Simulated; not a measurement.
# RbO3Cl, PBE0: a self-consistent calculation at fixed positions

Program: an electronic-structure code (development build), plane waves with its own PAW datasets. The cell is strained, with displaced atoms. It was generated, and needn't be a real material.

## Input

Lengths are in Å, energies in eV and positions fractional. Keys for the starting density, mixing and convergence are left out.

```yaml
crystal:
  lattice:
    - [3.077333, 1.76598, 2.816147]
    - [-3.086619, 1.846822, 2.774345]
    - [0.065368, -3.543517, 2.750522]
  atoms:
    - { symbol: Rb, position: [0.034651, 0.024079, 0.994252] }
    - { symbol: O, position: [0.537047, 0.118834, 0.545286] }
    - { symbol: O, position: [0.559094, 0.518615, 0.126933] }
    - { symbol: O, position: [0.098054, 0.506219, 0.502868] }
    - { symbol: Cl, position: [0.488336, 0.454855, 0.404507] }
kpoints:
  mp_grid: { grid: [2, 2, 2], shift: [0, 0, 0] }
magnetization:
  spin_polarized: false
scf:
  occupations: { method: fermi_dirac }
hamiltonian:
  pseudopotentials: { kind: paw }
  xc: pbe0
basis:
  ecutwfc: 420
```

## Result

The hybrid ran on the mesh above. Its free energy and density were then corrected to a 4×4×4 mesh, by adding the change that a PBE run showed between the two meshes.

- Free energy: -6044.7309 eV per cell, -1208.9462 eV per atom (its zero depends on the PAW datasets)
- Valence electrons: 34
- k-points at the start of the run: 8
- Spin: not polarised

Electrons near each atom are the smooth valence density's integral over a sphere (radii in Å: Rb 1.40, O 0.95, Cl 1.28). The spheres may overlap, only waves up to 11 Å⁻¹ are summed, and the values aren't ionic charges.

| Atom | Electrons |
|---|---|
| Rb 1 | 7.45 |
| O 2 | 5.69 |
| O 3 | 6.27 |
| O 4 | 5.55 |
| Cl 5 | 8.77 |

Long-wave Fourier components of the smooth valence density, as its integral over the cell times exp(-iG·r), in electrons:

| h k l | d, Å | Re | Im |
|---|---|---|---|
| 0 1 0 | 4.526 | -5.19 | -5.02 |
| 1 0 0 | 4.502 | -4.40 | -1.61 |
| 0 0 1 | 4.468 | -4.78 | -4.49 |
| 1 1 0 | 3.316 | 5.49 | 4.10 |
| 1 0 1 | 3.306 | 5.90 | 6.03 |
| 0 1 1 | 3.240 | 6.27 | 9.42 |
| 0 1 -1 | 3.122 | 4.30 | -2.74 |
| 1 -1 0 | 3.081 | 4.09 | -1.82 |
| 1 0 -1 | 3.051 | 3.56 | -1.68 |
| 1 1 1 | 2.780 | 7.61 | -14.0 |
| 1 -1 1 | 2.572 | 10.1 | -5.79 |
| 1 1 -1 | 2.559 | 10.6 | -4.35 |
| 1 -1 -1 | 2.502 | 10.8 | 3.98 |
| 0 2 0 | 2.263 | 11.2 | -4.53 |

This state isn't known to be the ground state.
